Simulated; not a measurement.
# B4F8Cl, r2SCAN: a self-consistent calculation at fixed positions

Program: an electronic-structure code (development build), plane waves with its own PAW datasets. The cell is a crystal's, with a point defect. It was generated, and needn't be a real material.

## Input

Lengths are in Å, energies in eV and positions fractional. Keys for the starting density, mixing and convergence are left out.

```yaml
crystal:
  lattice:
    - [5.819199, -0.091252, 0.036594]
    - [-0.108618, 6.922753, -0.00165]
    - [-1.076553, 0.016184, 5.10397]
  atoms:
    - { symbol: B, position: [0.626806, 0.076533, 0.496739] }
    - { symbol: B, position: [0.87877, 0.551124, 0.005943] }
    - { symbol: B, position: [0.372229, 0.94354, 0.50825] }
    - { symbol: B, position: [0.12718, 0.424602, 0.005094] }
    - { symbol: F, position: [0.738877, 0.198526, 0.697324] }
    - { symbol: F, position: [0.750332, 0.697094, 0.80413] }
    - { symbol: F, position: [0.271656, 0.799232, 0.332144] }
    - { symbol: F, position: [0.242535, 0.299943, 0.177083] }
    - { symbol: F, position: [0.738427, 0.018475, 0.263041] }
    - { symbol: F, position: [0.765366, 0.537772, 0.232924] }
    - { symbol: F, position: [0.252842, 0.97316, 0.744717] }
    - { symbol: F, position: [0.236289, 0.461465, 0.79678] }
    - { symbol: Cl, position: [0.011086, 0.626113, 0.496804] }
kpoints:
  mp_grid: { grid: [3, 3, 4], shift: [0.0, 0.5, 0.5] }
magnetization:
  spin_polarized: false
scf:
  occupations: { method: cold, width: 0.068 }
  lower_state_search: "off"
hamiltonian:
  pseudopotentials: { kind: paw }
  xc: r2scan
total_charge: 2
basis:
  ecutwfc: 500
```

## Result

- Free energy: -8184.4835 eV per cell, -629.5757 eV per atom (its zero depends on the PAW datasets)
- Energy extrapolated to zero smearing: -8184.4777 eV per cell
- Valence electrons: 73
- k-points at the start of the run: 18
- Spin: not polarised

Electrons near each atom are the smooth valence density's integral over a sphere (radii in Å: B 1.15, F 0.96, Cl 1.28). The spheres may overlap, only waves up to 11 Å⁻¹ are summed, and the values aren't ionic charges.

| Atom | Electrons |
|---|---|
| B 1 | 3.63 |
| B 2 | 3.38 |
| B 3 | 3.64 |
| B 4 | 4.66 |
| F 5 | 6.74 |
| F 6 | 6.65 |
| F 7 | 6.74 |
| F 8 | 6.80 |
| F 9 | 6.63 |
| F 10 | 6.69 |
| F 11 | 6.62 |
| F 12 | 6.75 |
| Cl 13 | 5.84 |

Long-wave Fourier components of the smooth valence density, as its integral over the cell times exp(-iG·r), in electrons:

| h k l | d, Å | Re | Im |
|---|---|---|---|
| 0 1 0 | 6.920 | -3.74 | 3.76 |
| 1 0 0 | 5.699 | 5.09 | -0.47 |
| 0 0 1 | 5.111 | -3.53 | 0.49 |
| 1 -1 0 | 4.467 | -9.16 | -2.33 |
| 1 1 0 | 4.335 | -11.0 | 3.01 |
| 1 0 -1 | 4.251 | -0.67 | -0.95 |
| 0 1 -1 | 4.111 | -9.76 | -5.45 |
| 0 1 1 | 4.111 | -7.86 | -4.69 |
| 1 -1 -1 | 3.660 | 11.9 | 3.92 |
| 1 1 -1 | 3.586 | -8.50 | -3.12 |
| 1 0 1 | 3.475 | 2.45 | -0.74 |
| 0 2 0 | 3.460 | 6.59 | -3.31 |
| 1 -1 1 | 3.129 | 14.5 | 3.72 |
| 1 1 1 | 3.082 | -8.15 | -0.41 |

This state isn't known to be the ground state.
